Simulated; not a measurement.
# CeS2Cs, PBE: a self-consistent calculation at fixed positions

Program: an electronic-structure code (development build), plane waves with its own PAW datasets. The cell is a known structure type with other elements put in, then strained and with its atoms displaced. It was generated, and needn't be a real material.

## Input

Lengths are in Å, energies in eV and positions fractional. Keys for the starting density, mixing and convergence are left out.

```yaml
crystal:
  lattice:
    - [2.009391, 3.622778, -0.101835]
    - [-2.108606, 3.680059, -0.007196]
    - [-2.247737, 1.131236, 7.720824]
  atoms:
    - { symbol: Ce, position: [0.492692, 0.97346, 0.526939] }
    - { symbol: S, position: [0.252741, 0.462247, 0.724961] }
    - { symbol: S, position: [0.780079, 0.423888, 0.284951] }
    - { symbol: Cs, position: [0.977829, 0.0316, 0.987803] }
kpoints:
  mp_grid: { grid: [5, 5, 3], shift: [0.5, 0.5, 0.0] }
magnetization:
  spin_polarized: false
scf:
  occupations: { method: fermi_dirac }
  lower_state_search: "off"
hamiltonian:
  pseudopotentials: { kind: paw }
  xc: pbe
basis:
  ecutwfc: 420
```

## Result

- Free energy: -14056.6078 eV per cell, -3514.1520 eV per atom (its zero depends on the PAW datasets)
- Energy extrapolated to zero smearing: -14056.4536 eV per cell
- Valence electrons: 33
- k-points at the start of the run: 38
- Spin: not polarised

Electrons near each atom are the smooth valence density's integral over a sphere (radii in Å: Ce 1.40, S 1.32, Cs 1.40). The spheres may overlap, only waves up to 11 Å⁻¹ are summed, and the values aren't ionic charges.

| Atom | Electrons |
|---|---|
| Ce 1 | 9.27 |
| S 2 | 5.44 |
| S 3 | 5.29 |
| Cs 4 | 6.77 |

Long-wave Fourier components of the smooth valence density, as its integral over the cell times exp(-iG·r), in electrons:

| h k l | d, Å | Re | Im |
|---|---|---|---|
| 0 0 1 | 7.683 | -4.57 | 2.26 |
| 0 0 2 | 3.841 | 3.43 | -1.03 |
| 1 1 0 | 3.621 | -1.45 | -1.43 |
| 0 1 1 | 3.598 | -1.35 | -0.32 |
| 1 0 0 | 3.471 | -1.16 | 0.19 |
| 1 1 1 | 3.449 | 3.07 | -1.15 |
| 1 0 -1 | 3.438 | 2.71 | 1.92 |
| 0 1 0 | 3.436 | 3.13 | -2.15 |
| 1 1 -1 | 3.127 | 13.3 | 3.01 |
| 0 1 2 | 3.106 | 13.3 | 0.66 |
| 1 0 1 | 2.946 | 12.2 | -0.62 |
| 1 0 -2 | 2.885 | 0.22 | -1.73 |
| 1 1 2 | 2.819 | 0.13 | 1.06 |
| 0 1 -1 | 2.817 | -0.02 | -1.46 |

This state isn't known to be the ground state.
